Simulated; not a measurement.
# BaMnGeH, a composed functional: a self-consistent calculation at fixed positions

Program: an electronic-structure code (development build), plane waves with its own PAW datasets. The cell is a known structure type with other elements put in, at an estimated volume. It was generated, and needn't be a real material.

## Input

Lengths are in Å, energies in eV and positions fractional. Keys for the starting density, mixing and convergence are left out.

```yaml
crystal:
  lattice:
    - [2.155999, 3.734298, 0.0]
    - [-2.155999, 3.734298, 0.0]
    - [0.0, 0.0, 5.176633]
  atoms:
    - { symbol: Ba, position: [0.0, 0.0, 0.0] }
    - { symbol: Mn, position: [0.66667, 0.66666, 0.5395], spin: 4.5 }
    - { symbol: Ge, position: [0.33333, 0.33334, 0.4551] }
    - { symbol: H, position: [0.66667, 0.66666, 0.8703] }
kpoints:
  mp_grid: { grid: [3, 3, 2], shift: [0, 0, 0] }
magnetization:
  spin_polarized: true
scf:
  occupations: { method: fermi_dirac }
hamiltonian:
  pseudopotentials: { kind: paw }
  xc:
    exchange: pbe
    correlation: pbe
    exx: { coeff: 0.139, omega: 0.145 }
basis:
  ecutwfc: 420
```

## Result

The hybrid ran on the mesh above. Its free energy and density were then corrected to a 5×5×4 mesh, by adding the change that a PBE run showed between the two meshes.

- Free energy: -14163.0551 eV per cell, -3540.7638 eV per atom (its zero depends on the PAW datasets)
- Valence electrons: 40
- k-points at the start of the run: 6
- Spin: collinear
- Total spin moment of the cell: about 4.0 μB

Electrons near each atom are the smooth valence density's integral over a sphere (radii in Å: Ba 1.40, Mn 1.40, Ge 1.40, H 0.66). The spheres may overlap, only waves up to 11 Å⁻¹ are summed, and the values aren't ionic charges. The spin moments are the program's own, from other spheres that don't overlap.

| Atom | Electrons | Spin moment, μB |
|---|---|---|
| Ba 1 | 7.40 | 0.02 |
| Mn 2 | 14.27 | 3.13 |
| Ge 3 | 13.03 | -0.20 |
| H 4 | 0.70 | -0.03 |

Long-wave Fourier components of the smooth valence density, as its integral over the cell times exp(-iG·r), in electrons:

| h k l | d, Å | Re | Im |
|---|---|---|---|
| 0 0 1 | 5.177 | -17.1 | 0.45 |
| 1 1 0 | 3.734 | -6.83 | -1.31 |
| 0 1 0 | 3.734 | -6.83 | 1.31 |
| 1 0 0 | 3.734 | -6.83 | 1.31 |
| 0 1 1 | 3.029 | 7.87 | -0.33 |
| 0 1 -1 | 3.029 | 18.0 | 0.08 |
| 1 0 1 | 3.029 | 7.87 | -0.33 |
| 1 0 -1 | 3.029 | 18.0 | 0.08 |
| 1 1 1 | 3.029 | 18.0 | -0.08 |
| 1 1 -1 | 3.029 | 7.87 | 0.33 |
| 0 0 2 | 2.588 | 18.1 | 0.99 |
| 1 2 0 | 2.156 | 17.6 | 0.00 |
| 2 1 0 | 2.156 | 17.6 | 0.00 |
| 1 -1 0 | 2.156 | 17.6 | 0.00 |

This state isn't known to be the ground state.
